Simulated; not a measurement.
# CSnSiH6, PBE: a self-consistent calculation at fixed positions

Program: an electronic-structure code (development build), plane waves with its own PAW datasets. The system is an isolated atom, molecule or cluster in a periodic box.

## Input

Lengths are in Å, energies in eV and positions fractional. Keys for the starting density, mixing and convergence are left out.

```yaml
crystal:
  lattice:
    - [10.651137, 0.0, 0.0]
    - [0.0, 10.293347, 0.0]
    - [0.0, 0.0, 12.352703]
  atoms:
    - { symbol: C, position: [0.401731778, 0.599209602, 0.607693849] }
    - { symbol: Sn, position: [0.537660116, 0.506694166, 0.553661139] }
    - { symbol: Si, position: [0.558161054, 0.480533917, 0.347276351] }
    - { symbol: H, position: [0.344581956, 0.643440596, 0.557114318] }
    - { symbol: H, position: [0.405394849, 0.626243926, 0.702883673] }
    - { symbol: H, position: [0.655418044, 0.447597632, 0.634039643] }
    - { symbol: H, position: [0.614650766, 0.356559404, 0.334962287] }
    - { symbol: H, position: [0.433890429, 0.496398567, 0.297116327] }
    - { symbol: H, position: [0.62754089, 0.569717329, 0.305481354] }
kpoints:
  mp_grid: { grid: [1, 1, 1], shift: [0.0, 0.0, 0.0] }
magnetization:
  spin_polarized: false
scf:
  occupations: { method: gaussian, width: 0.1966 }
  lower_state_search: "off"
hamiltonian:
  pseudopotentials: { kind: paw }
  xc: pbe
basis:
  ecutwfc: 420
```

## Result

- Free energy: -7002.1484 eV per cell, -778.0165 eV per atom (its zero depends on the PAW datasets)
- Energy extrapolated to zero smearing: -7002.1484 eV per cell
- Valence electrons: 28
- k-points at the start of the run: 1
- Spin: not polarised

Electrons near each atom are the smooth valence density's integral over a sphere (radii in Å: C 1.06, Sn 1.40, Si 1.40, H 0.66). The spheres may overlap, only waves up to 11 Å⁻¹ are summed, and the values aren't ionic charges.

| Atom | Electrons |
|---|---|
| C 1 | 4.26 |
| Sn 2 | 12.73 |
| Si 3 | 4.15 |
| H 4 | 1.01 |
| H 5 | 0.73 |
| H 6 | 0.65 |
| H 7 | 0.76 |
| H 8 | 0.72 |
| H 9 | 0.85 |

Long-wave Fourier components of the smooth valence density, as its integral over the cell times exp(-iG·r), in electrons:

| h k l | d, Å | Re | Im |
|---|---|---|---|
| 0 0 1 | 12.353 | -20.8 | 3.23 |
| 1 0 0 | 10.651 | -23.5 | 2.51 |
| 0 1 0 | 10.293 | -24.5 | 3.12 |
| 1 0 1 | 8.066 | 20.2 | -4.58 |
| 1 0 -1 | 8.066 | 15.4 | 0.88 |
| 0 1 1 | 7.908 | 15.6 | -5.15 |
| 0 1 -1 | 7.908 | 21.3 | 0.30 |
| 1 1 0 | 7.402 | 23.5 | -5.21 |
| 1 -1 0 | 7.402 | 18.2 | -0.36 |
| 1 1 1 | 6.349 | -17.0 | 7.58 |
| 1 1 -1 | 6.349 | -18.6 | 0.47 |
| 1 -1 1 | 6.349 | -17.9 | 1.40 |
| 1 -1 -1 | 6.349 | -10.3 | -0.88 |
| 0 0 2 | 6.176 | 7.02 | -8.41 |

This state isn't known to be the ground state.
